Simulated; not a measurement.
# NiLu, PBE: a self-consistent calculation at fixed positions

Program: an electronic-structure code (development build), plane waves with its own PAW datasets. The cell is a known structure type with other elements put in, then strained and with its atoms displaced. It was generated, and needn't be a real material.

## Input

Lengths are in Å, energies in eV and positions fractional. Keys for the starting density, mixing and convergence are left out.

```yaml
crystal:
  lattice:
    - [3.23808, -0.005969, 0.029451]
    - [-0.005969, 3.348941, -0.007794]
    - [0.029451, -0.007794, 3.284803]
  atoms:
    - { symbol: Ni, position: [0.018422, 0.006881, 0.979912] }
    - { symbol: Lu, position: [0.56367, 0.48733, 0.530953] }
kpoints:
  mp_grid: { grid: [6, 5, 6], shift: [0.0, 0.5, 0.5] }
magnetization:
  spin_polarized: false
scf:
  occupations: { method: fermi_dirac }
  lower_state_search: "off"
hamiltonian:
  pseudopotentials: { kind: paw }
  xc: pbe
basis:
  ecutwfc: 420
```

## Result

- Free energy: -20572.9845 eV per cell, -10286.4923 eV per atom (its zero depends on the PAW datasets)
- Energy extrapolated to zero smearing: -20572.9684 eV per cell
- Valence electrons: 43
- k-points at the start of the run: 90
- Spin: not polarised

Electrons near each atom are the smooth valence density's integral over a sphere (radii in Å: Ni 1.38, Lu 1.40). The spheres may overlap, only waves up to 11 Å⁻¹ are summed, and the values aren't ionic charges.

| Atom | Electrons |
|---|---|
| Ni 1 | 17.61 |
| Lu 2 | 23.03 |

Long-wave Fourier components of the smooth valence density, as its integral over the cell times exp(-iG·r), in electrons:

| h k l | d, Å | Re | Im |
|---|---|---|---|
| 0 1 0 | 3.349 | -3.86 | -2.08 |
| 0 0 1 | 3.284 | -3.62 | 5.31 |
| 1 0 0 | 3.238 | -2.46 | 5.37 |
| 0 1 -1 | 2.350 | 25.6 | 1.93 |
| 0 1 1 | 2.339 | 26.1 | -0.68 |
| 1 -1 0 | 2.332 | 24.5 | -7.50 |
| 1 0 1 | 2.327 | 23.7 | -7.92 |
| 1 1 0 | 2.324 | 25.2 | -6.38 |
| 1 0 -1 | 2.285 | 25.1 | -5.67 |
| 1 -1 1 | 1.916 | 0.59 | 8.05 |
| 1 1 1 | 1.906 | -0.44 | 5.56 |
| 1 1 -1 | 1.888 | -2.25 | -1.29 |
| 1 -1 -1 | 1.887 | -1.65 | 1.37 |
| 0 2 0 | 1.674 | 18.8 | 0.83 |

This state isn't known to be the ground state.
